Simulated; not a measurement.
# Al4Eu2, PBE: a self-consistent calculation at fixed positions

Program: an electronic-structure code (development build), plane waves with its own PAW datasets. The cell matches entry 1539593 of the Crystallography Open Database, at 1.003 times its volume per atom.

## Input

Lengths are in Å, energies in eV and positions fractional. Keys for the starting density, mixing and convergence are left out.

```yaml
crystal:
  lattice:
    - [0.0, 4.06880293, 4.06880293]
    - [4.06880293, 0.0, 4.06880293]
    - [4.06880293, 4.06880293, 0.0]
  atoms:
    - { symbol: Al, position: [0.625, 0.625, 0.625] }
    - { symbol: Al, position: [0.125, 0.625, 0.625] }
    - { symbol: Al, position: [0.625, 0.625, 0.125] }
    - { symbol: Al, position: [0.625, 0.125, 0.625] }
    - { symbol: Eu, position: [0.0, 0.0, 0.0], spin: 7.0 }
    - { symbol: Eu, position: [0.25, 0.25, 0.25], spin: 7.0 }
kpoints:
  mp_grid: { grid: [4, 4, 4], shift: [0.0, 0.0, 0.0] }
magnetization:
  spin_polarized: true
scf:
  occupations: { method: gaussian, width: 0.014 }
hamiltonian:
  pseudopotentials: { kind: paw }
  xc: pbe
basis:
  ecutwfc: 420
```

## Result

- Free energy: -19685.5512 eV per cell, -3280.9252 eV per atom (its zero depends on the PAW datasets)
- Energy extrapolated to zero smearing: -19685.5502 eV per cell
- Valence electrons: 46
- k-points at the start of the run: 8
- Spin: collinear
- Total spin moment of the cell: about 13.6 μB

Electrons near each atom are the smooth valence density's integral over a sphere (radii in Å: Al 1.40, Eu 1.40). The spheres may overlap, only waves up to 11 Å⁻¹ are summed, and the values aren't ionic charges. The spin moments are the program's own, from other spheres that don't overlap.

| Atom | Electrons | Spin moment, μB |
|---|---|---|
| Al 1 | 2.02 | -0.04 |
| Al 2 | 2.02 | -0.04 |
| Al 3 | 2.02 | -0.04 |
| Al 4 | 2.02 | -0.04 |
| Eu 5 | 14.83 | 6.73 |
| Eu 6 | 14.83 | 6.73 |

Long-wave Fourier components of the smooth valence density, as its integral over the cell times exp(-iG·r), in electrons:

| h k l | d, Å | Re | Im |
|---|---|---|---|
| 0 0 1 | 4.698 | 10.8 | -10.8 |
| 0 1 0 | 4.698 | 10.8 | -10.8 |
| 1 0 0 | 4.698 | 10.8 | -10.8 |
| 1 1 1 | 4.698 | 10.8 | 10.8 |
| 0 1 -1 | 2.877 | 18.6 | 0.00 |
| 1 0 -1 | 2.877 | 18.6 | 0.00 |
| 1 1 2 | 2.877 | 18.6 | 0.00 |
| 1 2 1 | 2.877 | 18.6 | 0.00 |
| 1 -1 0 | 2.877 | 18.6 | 0.00 |
| 2 1 1 | 2.877 | 18.6 | 0.00 |
| 0 1 2 | 2.454 | 8.06 | 8.06 |
| 0 2 1 | 2.454 | 8.06 | 8.06 |
| 1 0 2 | 2.454 | 8.06 | 8.06 |
| 1 1 -1 | 2.454 | 8.06 | -8.06 |

This state isn't known to be the ground state.
